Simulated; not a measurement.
# Ir4P2, PBE: a self-consistent calculation at fixed positions

Program: an electronic-structure code (development build), plane waves with its own PAW datasets. The cell is strained, with displaced atoms. It was generated, and needn't be a real material.

## Input

Lengths are in Å, energies in eV and positions fractional. Keys for the starting density, mixing and convergence are left out.

```yaml
crystal:
  lattice:
    - [-2.794151, 5.422187, 2.690335]
    - [2.765003, -0.050905, 2.762997]
    - [2.719191, 2.67616, -0.005093]
  atoms:
    - { symbol: Ir, position: [0.131491, 0.382473, 0.252086] }
    - { symbol: Ir, position: [0.615095, 0.858398, 0.259414] }
    - { symbol: Ir, position: [0.363573, 0.17516, 0.760206] }
    - { symbol: Ir, position: [0.875599, 0.578055, 0.702941] }
    - { symbol: P, position: [0.974241, 0.965518, 0.030533] }
    - { symbol: P, position: [0.523665, 0.506622, 0.988631] }
kpoints:
  mp_grid: { grid: [3, 5, 6], shift: [0.5, 0.5, 0.0] }
magnetization:
  spin_polarized: false
scf:
  occupations: { method: fermi_dirac }
  lower_state_search: "off"
hamiltonian:
  pseudopotentials: { kind: paw }
  xc: pbe
basis:
  ecutwfc: 420
```

## Result

- Free energy: -49252.7186 eV per cell, -8208.7864 eV per atom (its zero depends on the PAW datasets)
- Energy extrapolated to zero smearing: -49252.6802 eV per cell
- Valence electrons: 78
- k-points at the start of the run: 46
- Spin: not polarised

Electrons near each atom are the smooth valence density's integral over a sphere (radii in Å: Ir 1.40, P 1.39). The spheres may overlap, only waves up to 11 Å⁻¹ are summed, and the values aren't ionic charges.

| Atom | Electrons |
|---|---|
| Ir 1 | 16.44 |
| Ir 2 | 16.67 |
| Ir 3 | 16.47 |
| Ir 4 | 16.75 |
| P 5 | 6.16 |
| P 6 | 6.15 |

Long-wave Fourier components of the smooth valence density, as its integral over the cell times exp(-iG·r), in electrons:

| h k l | d, Å | Re | Im |
|---|---|---|---|
| 1 0 0 | 6.305 | -0.26 | -0.68 |
| 0 1 0 | 3.339 | -6.00 | -2.94 |
| 0 1 1 | 3.296 | 8.74 | -5.59 |
| 1 0 1 | 3.263 | -2.25 | -1.96 |
| 1 -1 0 | 3.208 | 5.24 | 0.92 |
| 2 0 0 | 3.152 | 2.67 | 0.07 |
| 0 0 1 | 3.138 | 0.62 | -0.68 |
| 1 1 1 | 3.129 | 6.27 | 2.26 |
| 1 -1 -1 | 2.749 | -31.0 | 0.75 |
| 1 1 0 | 2.747 | -32.8 | -0.83 |
| 2 0 1 | 2.706 | -32.5 | -3.15 |
| 2 -1 0 | 2.541 | -3.67 | -4.55 |
| 1 0 -1 | 2.504 | -1.86 | -2.44 |
| 2 1 1 | 2.481 | 5.49 | 4.19 |

This state isn't known to be the ground state.
